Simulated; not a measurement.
# N2Nb2F8, r2SCAN: a self-consistent calculation at fixed positions

Program: an electronic-structure code (development build), plane waves with its own PAW datasets. The cell is a known structure type with other elements put in, at an estimated volume. It was generated, and needn't be a real material.

## Input

Lengths are in Å, energies in eV and positions fractional. Keys for the starting density, mixing and convergence are left out.

```yaml
crystal:
  lattice:
    - [0.0, 5.094077, 0.0]
    - [5.094077, 0.0, 0.0]
    - [2.547038, 2.547038, -5.032655]
  atoms:
    - { symbol: "N", position: [0.5, 0.0, 0.0] }
    - { symbol: "N", position: [0.0, 0.5, 0.0] }
    - { symbol: Nb, position: [0.25, 0.25, 0.5] }
    - { symbol: Nb, position: [0.75, 0.75, 0.5] }
    - { symbol: F, position: [0.7768, 0.2768, 0.7716] }
    - { symbol: F, position: [0.2768, 0.4516, 0.7716] }
    - { symbol: F, position: [0.4516, 0.9516, 0.7716] }
    - { symbol: F, position: [0.9516, 0.7768, 0.7716] }
    - { symbol: F, position: [0.7232, 0.5484, 0.2284] }
    - { symbol: F, position: [0.2232, 0.7232, 0.2284] }
    - { symbol: F, position: [0.0484, 0.2232, 0.2284] }
    - { symbol: F, position: [0.5484, 0.0484, 0.2284] }
kpoints:
  mp_grid: { grid: [4, 4, 4], shift: [0.0, 0.0, 0.5] }
magnetization:
  spin_polarized: false
scf:
  occupations: { method: gaussian, width: 0.0294 }
  lower_state_search: "off"
hamiltonian:
  pseudopotentials: { kind: paw }
  xc: r2scan
basis:
  ecutwfc: 500
```

## Result

- Free energy: -16357.5681 eV per cell, -1363.1307 eV per atom (its zero depends on the PAW datasets)
- Energy extrapolated to zero smearing: -16357.5649 eV per cell
- Valence electrons: 92
- k-points at the start of the run: 11
- Spin: not polarised

Electrons near each atom are the smooth valence density's integral over a sphere (radii in Å: N 1.02, Nb 1.40, F 0.96). The spheres may overlap, only waves up to 11 Å⁻¹ are summed, and the values aren't ionic charges.

| Atom | Electrons |
|---|---|
| N 1 | 4.67 |
| N 2 | 4.67 |
| Nb 3 | 10.82 |
| Nb 4 | 10.82 |
| F 5 | 6.74 |
| F 6 | 6.74 |
| F 7 | 6.74 |
| F 8 | 6.74 |
| F 9 | 6.74 |
| F 10 | 6.74 |
| F 11 | 6.74 |
| F 12 | 6.74 |

Long-wave Fourier components of the smooth valence density, as its integral over the cell times exp(-iG·r), in electrons:

| h k l | d, Å | Re | Im |
|---|---|---|---|
| 0 0 1 | 5.033 | -3.94 | 0.00 |
| 1 -1 0 | 3.602 | -4.13 | 0.00 |
| 1 1 1 | 3.602 | -4.13 | 0.00 |
| 1 1 0 | 2.929 | -20.7 | 0.00 |
| 1 1 2 | 2.929 | -20.7 | 0.00 |
| 1 -1 1 | 2.929 | -20.7 | 0.00 |
| 1 -1 -1 | 2.929 | -20.7 | 0.00 |
| 0 2 1 | 2.547 | -1.62 | 0.00 |
| 2 0 1 | 2.547 | -1.62 | 0.00 |
| 0 0 2 | 2.516 | -21.2 | 0.00 |
| 0 2 0 | 2.273 | -7.12 | 0.00 |
| 0 2 2 | 2.273 | -7.12 | 0.00 |
| 2 0 0 | 2.273 | -7.12 | 0.00 |
| 2 0 2 | 2.273 | -7.12 | 0.00 |

This state isn't known to be the ground state.
